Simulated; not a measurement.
# SbZnTl, r2SCAN: a self-consistent calculation at fixed positions

Program: an electronic-structure code (development build), plane waves with its own PAW datasets. The cell is a known structure type with other elements put in, then strained and with its atoms displaced. It was generated, and needn't be a real material.

## Input

Lengths are in Å, energies in eV and positions fractional. Keys for the starting density, mixing and convergence are left out.

```yaml
crystal:
  lattice:
    - [0.013193, 3.112259, 3.143628]
    - [3.188422, -0.005851, 3.162671]
    - [3.199432, 3.142312, -0.016861]
  atoms:
    - { symbol: Sb, position: [0.007912, 0.019407, 0.998812] }
    - { symbol: Zn, position: [0.509223, 0.492975, 0.507933] }
    - { symbol: Tl, position: [0.231045, 0.255511, 0.250853] }
kpoints:
  mp_grid: { grid: [5, 5, 5], shift: [0.5, 0.0, 0.5] }
magnetization:
  spin_polarized: false
scf:
  occupations: { method: fermi_dirac, width: 0.063 }
  lower_state_search: "off"
hamiltonian:
  pseudopotentials: { kind: paw }
  xc: r2scan
basis:
  ecutwfc: 500
```

## Result

- Free energy: -21280.5617 eV per cell, -7093.5206 eV per atom (its zero depends on the PAW datasets)
- Energy extrapolated to zero smearing: -21280.5572 eV per cell
- Valence electrons: 40
- k-points at the start of the run: 63
- Spin: not polarised

Electrons near each atom are the smooth valence density's integral over a sphere (radii in Å: Sb 1.40, Zn 1.40, Tl 1.40). The spheres may overlap, only waves up to 11 Å⁻¹ are summed, and the values aren't ionic charges.

| Atom | Electrons |
|---|---|
| Sb 1 | 13.35 |
| Zn 2 | 11.33 |
| Tl 3 | 11.72 |

Long-wave Fourier components of the smooth valence density, as its integral over the cell times exp(-iG·r), in electrons:

| h k l | d, Å | Re | Im |
|---|---|---|---|
| 0 0 1 | 3.671 | 0.93 | -7.82 |
| 0 1 0 | 3.654 | 0.59 | -9.98 |
| 1 1 1 | 3.644 | 0.18 | 7.22 |
| 1 0 0 | 3.624 | 1.91 | -8.19 |
| 0 1 1 | 3.187 | 10.6 | -0.82 |
| 1 1 0 | 3.161 | 10.5 | -2.32 |
| 1 0 1 | 3.130 | 10.6 | -2.14 |
| 1 2 1 | 2.245 | 18.1 | -1.81 |
| 1 0 -1 | 2.244 | 18.3 | 0.14 |
| 1 1 2 | 2.242 | 18.2 | -1.48 |
| 0 1 -1 | 2.237 | 18.2 | -0.34 |
| 1 -1 0 | 2.225 | 18.0 | 0.47 |
| 2 1 1 | 2.212 | 17.7 | -1.33 |
| 0 1 2 | 1.923 | -0.49 | 3.20 |

This state isn't known to be the ground state.
